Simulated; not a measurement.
# Os2Si2Th, HSE06: a self-consistent calculation at fixed positions

Program: an electronic-structure code (development build), plane waves with its own PAW datasets. The cell is a known structure type with other elements put in, then strained and with its atoms displaced. It was generated, and needn't be a real material.

## Input

Lengths are in Å, energies in eV and positions fractional. Keys for the starting density, mixing and convergence are left out.

```yaml
crystal:
  lattice:
    - [0.008104, 4.307208, 0.014112]
    - [4.302554, 0.008104, 0.011799]
    - [2.141618, 2.141257, -4.977236]
  atoms:
    - { symbol: Os, position: [0.774533, 0.213061, 0.531268], spin: 2.0 }
    - { symbol: Os, position: [0.241762, 0.718749, 0.523296], spin: 2.0 }
    - { symbol: Si, position: [0.388144, 0.358743, 0.211662] }
    - { symbol: Si, position: [0.608972, 0.622561, 0.765171] }
    - { symbol: Th, position: [0.036378, 0.011153, 0.009921] }
kpoints:
  mp_grid: { grid: [3, 3, 2], shift: [0, 0, 0] }
magnetization:
  spin_polarized: true
scf:
  occupations: { method: cold, width: 0.0179 }
  lower_state_search: full
hamiltonian:
  pseudopotentials: { kind: paw }
  xc: hse06
basis:
  ecutwfc: 420
```

## Result

The hybrid ran on the mesh above. Its free energy and density were then corrected to a 5×5×4 mesh, by adding the change that a PBE run showed between the two meshes.

- Free energy: -37282.8907 eV per cell, -7456.5781 eV per atom (its zero depends on the PAW datasets)
- Valence electrons: 52
- Spin: collinear
- Total spin moment of the cell: about 0.1 μB

Electrons near each atom are the smooth valence density's integral over a sphere (radii in Å: Os 1.40, Si 1.40, Th 1.40). The spheres may overlap, only waves up to 11 Å⁻¹ are summed, and the values aren't ionic charges. The spin moments are the program's own, from other spheres that don't overlap.

| Atom | Electrons | Spin moment, μB |
|---|---|---|
| Os 1 | 14.88 | 0.06 |
| Os 2 | 14.86 | 0.07 |
| Si 3 | 3.67 | 0.00 |
| Si 4 | 4.06 | 0.00 |
| Th 5 | 8.46 | 0.01 |

Long-wave Fourier components of the smooth valence density, as its integral over the cell times exp(-iG·r), in electrons:

| h k l | d, Å | Re | Im |
|---|---|---|---|
| 0 0 1 | 4.990 | -17.0 | 4.05 |
| 1 0 0 | 3.964 | 5.20 | -1.53 |
| 0 1 0 | 3.959 | 3.77 | -0.51 |
| 1 0 1 | 3.945 | -0.08 | -1.32 |
| 0 1 1 | 3.943 | 2.84 | -1.22 |
| 1 1 1 | 3.050 | -12.6 | -0.91 |
| 1 -1 0 | 3.038 | -11.6 | 4.16 |
| 1 0 -1 | 2.641 | 2.16 | -0.66 |
| 0 1 -1 | 2.639 | 2.93 | -0.29 |
| 0 1 2 | 2.625 | 2.64 | -0.37 |
| 1 0 2 | 2.624 | 5.36 | -1.76 |
| 1 1 0 | 2.612 | 17.8 | 1.70 |
| 1 -1 -1 | 2.596 | 18.1 | -1.75 |
| 1 -1 1 | 2.594 | 16.3 | -6.99 |

This state isn't known to be the ground state.
